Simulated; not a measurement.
# Tl3Pt3, a composed functional: a self-consistent calculation at fixed positions

Program: an electronic-structure code (development build), plane waves with its own PAW datasets. The cell is strained, with displaced atoms. It was generated, and needn't be a real material.

## Input

Lengths are in Å, energies in eV and positions fractional. Keys for the starting density, mixing and convergence are left out.

```yaml
crystal:
  lattice:
    - [2.79631, 4.861882, 0.002554]
    - [-2.811919, 4.870894, 0.003296]
    - [-0.000614, 0.002796, 4.646626]
  atoms:
    - { symbol: Tl, position: [0.465462, 0.51842, 0.949854] }
    - { symbol: Tl, position: [0.544648, 0.957193, 0.014742] }
    - { symbol: Tl, position: [0.003872, 0.515435, 0.991926] }
    - { symbol: Pt, position: [0.028823, 0.003776, 0.027745] }
    - { symbol: Pt, position: [0.315419, 0.346498, 0.48965] }
    - { symbol: Pt, position: [0.649848, 0.649978, 0.487137] }
kpoints:
  mp_grid: { grid: [4, 4, 4], shift: [0.5, 0.0, 0.0] }
magnetization:
  spin_polarized: false
scf:
  occupations: { method: cold, width: 0.0543 }
  lower_state_search: "off"
hamiltonian:
  pseudopotentials: { kind: paw }
  xc: { exchange: { rpw86: 0.6, rpbe: 0.4 }, correlation: pbe }
basis:
  ecutwfc: 420
```

## Result

- Free energy: -72219.5833 eV per cell, -12036.5972 eV per atom (its zero depends on the PAW datasets)
- Energy extrapolated to zero smearing: -72219.5834 eV per cell
- Valence electrons: 93
- k-points at the start of the run: 32
- Spin: not polarised

Electrons near each atom are the smooth valence density's integral over a sphere (radii in Å: Tl 1.40, Pt 1.40). The spheres may overlap, only waves up to 11 Å⁻¹ are summed, and the values aren't ionic charges.

| Atom | Electrons |
|---|---|
| Tl 1 | 11.68 |
| Tl 2 | 11.62 |
| Tl 3 | 11.66 |
| Pt 4 | 16.94 |
| Pt 5 | 16.90 |
| Pt 6 | 16.94 |

Long-wave Fourier components of the smooth valence density, as its integral over the cell times exp(-iG·r), in electrons:

| h k l | d, Å | Re | Im |
|---|---|---|---|
| 1 1 0 | 4.866 | -7.65 | -2.16 |
| 0 1 0 | 4.866 | -12.4 | 4.21 |
| 1 0 0 | 4.853 | -9.25 | -3.88 |
| 0 0 1 | 4.647 | 13.7 | -1.99 |
| 1 1 1 | 3.363 | 12.5 | 1.91 |
| 0 1 1 | 3.362 | 18.1 | -0.96 |
| 0 1 -1 | 3.359 | 18.1 | 8.01 |
| 1 1 -1 | 3.359 | 14.4 | -0.82 |
| 1 0 1 | 3.357 | 16.9 | -2.88 |
| 1 0 -1 | 3.356 | 16.1 | 1.92 |
| 1 2 0 | 2.812 | 23.5 | -2.66 |
| 2 1 0 | 2.804 | 22.9 | -2.18 |
| 1 -1 0 | 2.804 | 24.5 | 5.33 |
| 2 2 0 | 2.433 | 12.7 | -6.41 |

This state isn't known to be the ground state.
